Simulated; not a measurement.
# Zn2GaAuSe4, PBE with spin-orbit coupling: a self-consistent calculation at fixed positions

Program: an electronic-structure code (development build), plane waves with its own PAW datasets. The cell is a known structure type with other elements put in, at an estimated volume. It was generated, and needn't be a real material.

## Input

Lengths are in Å, energies in eV and positions fractional. Keys for the starting density, mixing and convergence are left out.

```yaml
crystal:
  lattice:
    - [0.0, 5.699368, 0.0]
    - [5.699368, 0.0, 0.0]
    - [2.849684, 2.849684, -5.626088]
  atoms:
    - { symbol: Zn, position: [0.75, 0.25, 0.5] }
    - { symbol: Zn, position: [0.25, 0.75, 0.5] }
    - { symbol: Ga, position: [0.0, 0.0, 0.0] }
    - { symbol: Au, position: [0.5, 0.5, 0.0] }
    - { symbol: Se, position: [0.62745, 0.62745, 0.25288] }
    - { symbol: Se, position: [0.37255, 0.88033, 0.74712] }
    - { symbol: Se, position: [0.11967, 0.11967, 0.25288] }
    - { symbol: Se, position: [0.88033, 0.37255, 0.74712] }
kpoints:
  mp_grid: { grid: [4, 4, 3], shift: [0.5, 0.5, 0.5] }
magnetization:
  noncollinear: true
  spin_orbit: true
scf:
  occupations: { method: fermi_dirac }
hamiltonian:
  pseudopotentials: { kind: paw_fr }
  xc: pbe
basis:
  ecutwfc: 420
```

## Result

- Free energy: -45488.9118 eV per cell, -5686.1140 eV per atom (its zero depends on the PAW datasets)
- Energy extrapolated to zero smearing: -45488.9115 eV per cell
- Valence electrons: 120
- k-points at the start of the run: 16
- Spin: spinor wavefunctions, with every site's spin moment under 0.01 μB

Electrons near each atom are the smooth valence density's integral over a sphere (radii in Å: Zn 1.40, Ga 1.40, Au 1.40, Se 1.40). The spheres may overlap, only waves up to 11 Å⁻¹ are summed, and the values aren't ionic charges.

| Atom | Electrons |
|---|---|
| Zn 1 | 11.32 |
| Zn 2 | 11.32 |
| Ga 3 | 12.09 |
| Au 4 | 17.98 |
| Se 5 | 15.17 |
| Se 6 | 15.17 |
| Se 7 | 15.17 |
| Se 8 | 15.17 |

Long-wave Fourier components of the smooth valence density, as its integral over the cell times exp(-iG·r), in electrons:

| h k l | d, Å | Re | Im |
|---|---|---|---|
| 0 0 1 | 5.626 | 5.58 | 0.00 |
| 0 1 0 | 5.084 | -3.84 | 0.00 |
| 0 1 1 | 5.084 | -3.84 | 0.00 |
| 1 0 0 | 5.084 | -3.84 | 0.00 |
| 1 0 1 | 5.084 | -3.84 | 0.00 |
| 1 1 1 | 4.030 | 5.50 | 0.00 |
| 1 -1 0 | 4.030 | 5.50 | 0.00 |
| 1 1 0 | 3.276 | 39.6 | -45.9 |
| 1 1 2 | 3.276 | 39.6 | 45.9 |
| 1 -1 1 | 3.276 | 39.6 | -45.9 |
| 1 -1 -1 | 3.276 | 39.6 | 45.9 |
| 0 1 2 | 3.133 | -3.78 | 0.00 |
| 0 1 -1 | 3.133 | -3.78 | 0.00 |
| 1 0 2 | 3.133 | -3.78 | 0.00 |

This state isn't known to be the ground state.
